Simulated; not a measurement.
# Tm4InGe4Ni2, r2SCAN: a self-consistent calculation at fixed positions

Program: an electronic-structure code (development build), plane waves with its own PAW datasets. The cell is strained, with displaced atoms. It was generated, and needn't be a real material.

## Input

Lengths are in Å, energies in eV and positions fractional. Keys for the starting density, mixing and convergence are left out.

```yaml
crystal:
  lattice:
    - [0.019908, 4.326265, 0.12971]
    - [7.6184, -2.126764, -0.064839]
    - [2.208543, -0.194092, -6.431219]
  atoms:
    - { symbol: Tm, position: [0.415415, 0.821424, 0.388593] }
    - { symbol: Tm, position: [0.597569, 0.177442, 0.612557] }
    - { symbol: Tm, position: [0.349003, 0.697353, 0.93867] }
    - { symbol: Tm, position: [0.667239, 0.308045, 0.053676] }
    - { symbol: In, position: [0.006587, 0.001345, 0.999419] }
    - { symbol: Ge, position: [0.189167, 0.408057, 0.720076] }
    - { symbol: Ge, position: [0.81088, 0.606251, 0.255107] }
    - { symbol: Ge, position: [0.070436, 0.131774, 0.341635] }
    - { symbol: Ge, position: [0.937277, 0.872971, 0.66299] }
    - { symbol: Ni, position: [0.221166, 0.434276, 0.36805] }
    - { symbol: Ni, position: [0.789544, 0.560967, 0.646082] }
kpoints:
  mp_grid: { grid: [4, 3, 3], shift: [0.5, 0.0, 0.5] }
magnetization:
  spin_polarized: false
scf:
  occupations: { method: fermi_dirac }
  lower_state_search: standard
hamiltonian:
  pseudopotentials: { kind: paw }
  xc: r2scan
basis:
  ecutwfc: 500
```

## Result

- Free energy: -86209.7281 eV per cell, -7837.2480 eV per atom (its zero depends on the PAW datasets)
- Energy extrapolated to zero smearing: -86209.1002 eV per cell
- Valence electrons: 197
- k-points at the start of the run: 18
- Spin: not polarised

Electrons near each atom are the smooth valence density's integral over a sphere (radii in Å: Tm 1.40, In 1.40, Ge 1.40, Ni 1.38). The spheres may overlap, only waves up to 11 Å⁻¹ are summed, and the values aren't ionic charges.

| Atom | Electrons |
|---|---|
| Tm 1 | 20.90 |
| Tm 2 | 20.90 |
| Tm 3 | 20.91 |
| Tm 4 | 20.90 |
| In 5 | 11.58 |
| Ge 6 | 13.22 |
| Ge 7 | 13.13 |
| Ge 8 | 13.27 |
| Ge 9 | 13.26 |
| Ni 10 | 17.80 |
| Ni 11 | 17.80 |

Long-wave Fourier components of the smooth valence density, as its integral over the cell times exp(-iG·r), in electrons:

| h k l | d, Å | Re | Im |
|---|---|---|---|
| 0 1 0 | 7.213 | -19.0 | 0.43 |
| 0 0 1 | 6.422 | -19.5 | 2.03 |
| 0 1 1 | 5.831 | -3.39 | 0.76 |
| 1 0 0 | 4.171 | -5.45 | 1.18 |
| 0 1 -1 | 4.169 | -1.53 | 2.64 |
| 1 -1 0 | 4.106 | -12.2 | 1.60 |
| 1 -1 -1 | 3.724 | -13.5 | -0.86 |
| 0 2 1 | 3.700 | -9.85 | 1.15 |
| 0 2 0 | 3.606 | -13.0 | 0.62 |
| 1 0 1 | 3.555 | -13.5 | 3.63 |
| 1 0 -1 | 3.444 | 9.63 | 2.22 |
| 0 1 2 | 3.369 | -11.7 | -0.79 |
| 1 1 0 | 3.261 | 17.4 | -1.95 |
| 1 -1 1 | 3.244 | 7.28 | -5.61 |

This state isn't known to be the ground state.
